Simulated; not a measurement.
# KCd4P2As, r2SCAN: a self-consistent calculation at fixed positions

Program: an electronic-structure code (development build), plane waves with its own PAW datasets. The cell is a crystal's, with a point defect. It was generated, and needn't be a real material.

## Input

Lengths are in Å, energies in eV and positions fractional. Keys for the starting density, mixing and convergence are left out.

```yaml
crystal:
  lattice:
    - [4.239437, 0.084451, -0.063395]
    - [-2.046581, 3.677145, 0.057799]
    - [-2.267082, 1.279215, 12.106783]
  atoms:
    - { symbol: K, position: [0.543372, 0.600679, 0.511946] }
    - { symbol: Cd, position: [0.124941, 0.928688, 0.288023] }
    - { symbol: Cd, position: [0.82812, 0.084472, 0.72196] }
    - { symbol: Cd, position: [0.310034, 0.668627, 0.928865] }
    - { symbol: Cd, position: [0.713552, 0.3005, 0.082159] }
    - { symbol: P, position: [0.245932, 0.740947, 0.717436] }
    - { symbol: As, position: [0.751523, 0.235766, 0.313621] }
    - { symbol: P, position: [0.020156, 0.055355, 0.997047] }
kpoints:
  mp_grid: { grid: [5, 5, 2], shift: [0.5, 0.5, 0.5] }
magnetization:
  spin_polarized: false
scf:
  occupations: { method: fermi_dirac }
  lower_state_search: "off"
hamiltonian:
  pseudopotentials: { kind: paw }
  xc: r2scan
total_charge: -2
basis:
  ecutwfc: 500
```

## Result

- Free energy: -40976.6698 eV per cell, -5122.0837 eV per atom (its zero depends on the PAW datasets)
- Energy extrapolated to zero smearing: -40976.5983 eV per cell
- Valence electrons: 116
- k-points at the start of the run: 25
- Spin: not polarised

Electrons near each atom are the smooth valence density's integral over a sphere (radii in Å: K 1.40, Cd 1.40, P 1.39, As 1.40). The spheres may overlap, only waves up to 11 Å⁻¹ are summed, and the values aren't ionic charges.

| Atom | Electrons |
|---|---|
| K 1 | 7.94 |
| Cd 2 | 19.07 |
| Cd 3 | 19.11 |
| Cd 4 | 19.06 |
| Cd 5 | 18.95 |
| P 6 | 4.92 |
| As 7 | 14.47 |
| P 8 | 4.81 |

Long-wave Fourier components of the smooth valence density, as its integral over the cell times exp(-iG·r), in electrons:

| h k l | d, Å | Re | Im |
|---|---|---|---|
| 0 0 1 | 12.062 | 16.0 | -9.01 |
| 0 0 2 | 6.031 | -14.0 | 7.70 |
| 0 0 3 | 4.021 | 32.0 | 1.30 |
| 1 0 0 | 3.718 | 6.02 | 13.4 |
| 0 1 0 | 3.692 | 13.2 | -8.47 |
| 1 0 -1 | 3.681 | -6.49 | -1.01 |
| 0 1 1 | 3.651 | -21.6 | -3.92 |
| 1 -1 -1 | 3.612 | 17.9 | -2.62 |
| 1 -1 0 | 3.526 | -23.6 | 8.37 |
| 1 0 1 | 3.437 | -1.13 | -9.69 |
| 0 1 -1 | 3.420 | 2.20 | 1.47 |
| 1 -1 -2 | 3.398 | 5.76 | 5.05 |
| 1 0 -2 | 3.352 | -46.6 | -10.3 |
| 0 1 2 | 3.326 | -50.3 | 11.5 |

This state isn't known to be the ground state.
